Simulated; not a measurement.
# Si4La2, PBE: a self-consistent calculation at fixed positions

Program: an electronic-structure code (development build), plane waves with its own PAW datasets. The cell is strained, with displaced atoms. It was generated, and needn't be a real material.

## Input

Lengths are in Å, energies in eV and positions fractional. Keys for the starting density, mixing and convergence are left out.

```yaml
crystal:
  lattice:
    - [-0.022689, 4.235608, 0.054136]
    - [4.168006, -0.022689, 0.023226]
    - [2.035359, 2.01952, -6.625491]
  atoms:
    - { symbol: Si, position: [0.386308, 0.416792, 0.197797] }
    - { symbol: Si, position: [0.136713, 0.653359, 0.680242] }
    - { symbol: Si, position: [0.345526, 0.848864, 0.314427] }
    - { symbol: Si, position: [0.586702, 0.579692, 0.830679] }
    - { symbol: La, position: [0.987688, 0.98707, 0.021153] }
    - { symbol: La, position: [0.772318, 0.252253, 0.485791] }
kpoints:
  mp_grid: { grid: [5, 5, 3], shift: [0.0, 0.5, 0.0] }
magnetization:
  spin_polarized: false
scf:
  occupations: { method: fermi_dirac }
  lower_state_search: "off"
hamiltonian:
  pseudopotentials: { kind: paw }
  xc: pbe
basis:
  ecutwfc: 420
```

## Result

- Free energy: -15046.3556 eV per cell, -2507.7259 eV per atom (its zero depends on the PAW datasets)
- Energy extrapolated to zero smearing: -15046.3112 eV per cell
- Valence electrons: 38
- k-points at the start of the run: 38
- Spin: not polarised

Electrons near each atom are the smooth valence density's integral over a sphere (radii in Å: Si 1.40, La 1.40). The spheres may overlap, only waves up to 11 Å⁻¹ are summed, and the values aren't ionic charges.

| Atom | Electrons |
|---|---|
| Si 1 | 3.87 |
| Si 2 | 3.59 |
| Si 3 | 3.86 |
| Si 4 | 3.57 |
| La 5 | 8.38 |
| La 6 | 8.39 |

Long-wave Fourier components of the smooth valence density, as its integral over the cell times exp(-iG·r), in electrons:

| h k l | d, Å | Re | Im |
|---|---|---|---|
| 0 0 1 | 6.662 | -0.08 | -2.24 |
| 1 0 0 | 4.066 | 3.88 | 3.04 |
| 1 0 1 | 4.006 | 1.97 | -2.82 |
| 0 1 0 | 3.991 | 2.50 | -2.35 |
| 0 1 1 | 3.965 | 2.46 | 2.57 |
| 0 0 2 | 3.331 | 5.33 | -0.11 |
| 1 0 -1 | 3.105 | 3.73 | -3.73 |
| 0 1 -1 | 3.057 | 4.68 | 5.44 |
| 1 0 2 | 3.026 | 4.04 | 3.43 |
| 0 1 2 | 3.022 | 5.14 | -5.07 |
| 1 -1 0 | 2.987 | 0.01 | 0.51 |
| 1 1 1 | 2.954 | 0.03 | 0.21 |
| 1 -1 -1 | 2.736 | 7.58 | -0.19 |
| 1 1 0 | 2.727 | 7.64 | 0.10 |

This state isn't known to be the ground state.
